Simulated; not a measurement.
# H16, r2SCAN: a self-consistent calculation at fixed positions

Program: an electronic-structure code (development build), plane waves with its own PAW datasets. The cell is a slab in vacuum. It was generated, and needn't be a real material.

## Input

Lengths are in Å, energies in eV and positions fractional. Keys for the starting density, mixing and convergence are left out.

```yaml
crystal:
  lattice:
    - [5.310488, 0.0, 0.0]
    - [0.195022, 7.431429, 0.0]
    - [0.0, 0.0, 26.937226]
  atoms:
    - { symbol: H, position: [0.997973, 0.131532, 0.029656] }
    - { symbol: H, position: [0.018623, 0.621718, 0.16954] }
    - { symbol: H, position: [0.055707, 0.136914, 0.301985] }
    - { symbol: H, position: [0.034144, 0.621178, 0.446258] }
    - { symbol: H, position: [0.053776, 0.598854, 0.032953] }
    - { symbol: H, position: [0.038429, 0.134329, 0.167952] }
    - { symbol: H, position: [0.026211, 0.641493, 0.306419] }
    - { symbol: H, position: [0.088304, 0.116602, 0.44165] }
    - { symbol: H, position: [0.479305, 0.892345, 0.099799] }
    - { symbol: H, position: [0.535256, 0.366775, 0.236377] }
    - { symbol: H, position: [0.519594, 0.869577, 0.376425] }
    - { symbol: H, position: [0.591602, 0.397165, 0.505903] }
    - { symbol: H, position: [0.511044, 0.380788, 0.097682] }
    - { symbol: H, position: [0.511099, 0.879153, 0.231428] }
    - { symbol: H, position: [0.571418, 0.391525, 0.370195] }
    - { symbol: H, position: [0.537273, 0.835636, 0.510974] }
kpoints:
  mp_grid: { grid: [4, 3, 1], shift: [0.5, 0.5, 0.0] }
magnetization:
  spin_polarized: false
scf:
  occupations: { method: gaussian, width: 0.298 }
  lower_state_search: "off"
hamiltonian:
  pseudopotentials: { kind: paw }
  xc: r2scan
basis:
  ecutwfc: 500
```

## Result

- Free energy: -202.6795 eV per cell, -12.6675 eV per atom (its zero depends on the PAW datasets)
- Energy extrapolated to zero smearing: -202.0324 eV per cell
- Valence electrons: 16
- k-points at the start of the run: 6
- Spin: not polarised

Electrons near each atom are the smooth valence density's integral over a sphere (radii in Å: H 0.66). The spheres may overlap, only waves up to 11 Å⁻¹ are summed, and the values aren't ionic charges.

| Atom | Electrons |
|---|---|
| H 1 | 0.40 |
| H 2 | 0.39 |
| H 3 | 0.39 |
| H 4 | 0.39 |
| H 5 | 0.40 |
| H 6 | 0.39 |
| H 7 | 0.39 |
| H 8 | 0.39 |
| H 9 | 0.39 |
| H 10 | 0.39 |
| H 11 | 0.39 |
| H 12 | 0.39 |
| H 13 | 0.39 |
| H 14 | 0.39 |
| H 15 | 0.39 |
| H 16 | 0.39 |

Long-wave Fourier components of the smooth valence density, as its integral over the cell times exp(-iG·r), in electrons:

| h k l | d, Å | Re | Im |
|---|---|---|---|
| 0 0 1 | 26.937 | -1.16 | -9.11 |
| 0 0 2 | 13.469 | 1.35 | -0.41 |
| 0 0 3 | 8.979 | -1.21 | -2.60 |
| 0 1 0 | 7.431 | -0.41 | 0.08 |
| 0 1 1 | 7.164 | 0.10 | -0.54 |
| 0 1 -1 | 7.164 | 0.34 | -0.61 |
| 0 0 4 | 6.734 | 1.25 | -0.48 |
| 0 1 2 | 6.507 | -0.51 | 0.18 |
| 0 1 -2 | 6.507 | -0.24 | 0.26 |
| 0 1 3 | 5.725 | 0.03 | -0.26 |
| 0 1 -3 | 5.725 | 0.06 | -0.44 |
| 0 0 5 | 5.387 | -0.83 | -1.26 |
| 1 0 0 | 5.309 | -0.01 | -0.32 |
| 1 0 1 | 5.208 | 1.03 | -0.79 |

This state isn't known to be the ground state.
